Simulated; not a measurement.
# Ba2PdO3, a composed functional: a self-consistent calculation at fixed positions

Program: an electronic-structure code (development build), plane waves with its own PAW datasets. The cell matches entry 1000071 of the Crystallography Open Database, at 1.003 times its volume per atom.

## Input

Lengths are in Å, energies in eV and positions fractional. Keys for the starting density, mixing and convergence are left out.

```yaml
crystal:
  lattice:
    - [0.0, 0.0, 3.840045]
    - [0.0, -4.084089, 0.0]
    - [6.674182, 2.042044, -1.920022]
  atoms:
    - { symbol: Ba, position: [0.3539, 0.3539, 0.7078] }
    - { symbol: Ba, position: [0.6461, 0.6461, 0.2922] }
    - { symbol: Pd, position: [0.0, 0.0, 0.0] }
    - { symbol: O, position: [0.0, 0.5, 0.0] }
    - { symbol: O, position: [0.1519, 0.1519, 0.3038] }
    - { symbol: O, position: [0.8481, 0.8481, 0.6962] }
kpoints:
  mp_grid: { grid: [5, 5, 3], shift: [0.0, 0.5, 0.0] }
magnetization:
  spin_polarized: false
scf:
  occupations: { method: gaussian, width: 0.0581 }
  lower_state_search: "off"
hamiltonian:
  pseudopotentials: { kind: paw }
  xc: { exchange: r2scan, correlation: pbe }
basis:
  ecutwfc: 500
```

## Result

- Free energy: -20624.3632 eV per cell, -3437.3939 eV per atom (its zero depends on the PAW datasets)
- Energy extrapolated to zero smearing: -20624.3632 eV per cell
- Valence electrons: 56
- k-points at the start of the run: 38
- Spin: not polarised

Electrons near each atom are the smooth valence density's integral over a sphere (radii in Å: Ba 1.40, Pd 1.40, O 0.95). The spheres may overlap, only waves up to 11 Å⁻¹ are summed, and the values aren't ionic charges.

| Atom | Electrons |
|---|---|
| Ba 1 | 7.42 |
| Ba 2 | 7.42 |
| Pd 3 | 17.57 |
| O 4 | 5.72 |
| O 5 | 5.67 |
| O 6 | 5.67 |

Long-wave Fourier components of the smooth valence density, as its integral over the cell times exp(-iG·r), in electrons:

| h k l | d, Å | Re | Im |
|---|---|---|---|
| 0 0 1 | 6.674 | 14.2 | 0.00 |
| 0 1 -1 | 3.905 | 8.33 | 0.00 |
| 0 1 0 | 3.905 | 8.33 | 0.00 |
| 1 0 0 | 3.690 | 18.4 | 0.00 |
| 1 0 -1 | 3.690 | 18.4 | 0.00 |
| 0 0 2 | 3.337 | 2.51 | 0.00 |
| 0 1 1 | 3.009 | 4.64 | 0.00 |
| 0 1 -2 | 3.009 | 4.64 | 0.00 |
| 1 0 1 | 2.907 | 13.0 | 0.00 |
| 1 0 -2 | 2.907 | 13.0 | 0.00 |
| 1 1 -1 | 2.798 | 21.3 | 0.00 |
| 1 -1 0 | 2.798 | 21.3 | 0.00 |
| 1 -1 1 | 2.580 | 1.97 | 0.00 |
| 1 -1 -1 | 2.580 | 1.97 | 0.00 |

This state isn't known to be the ground state.
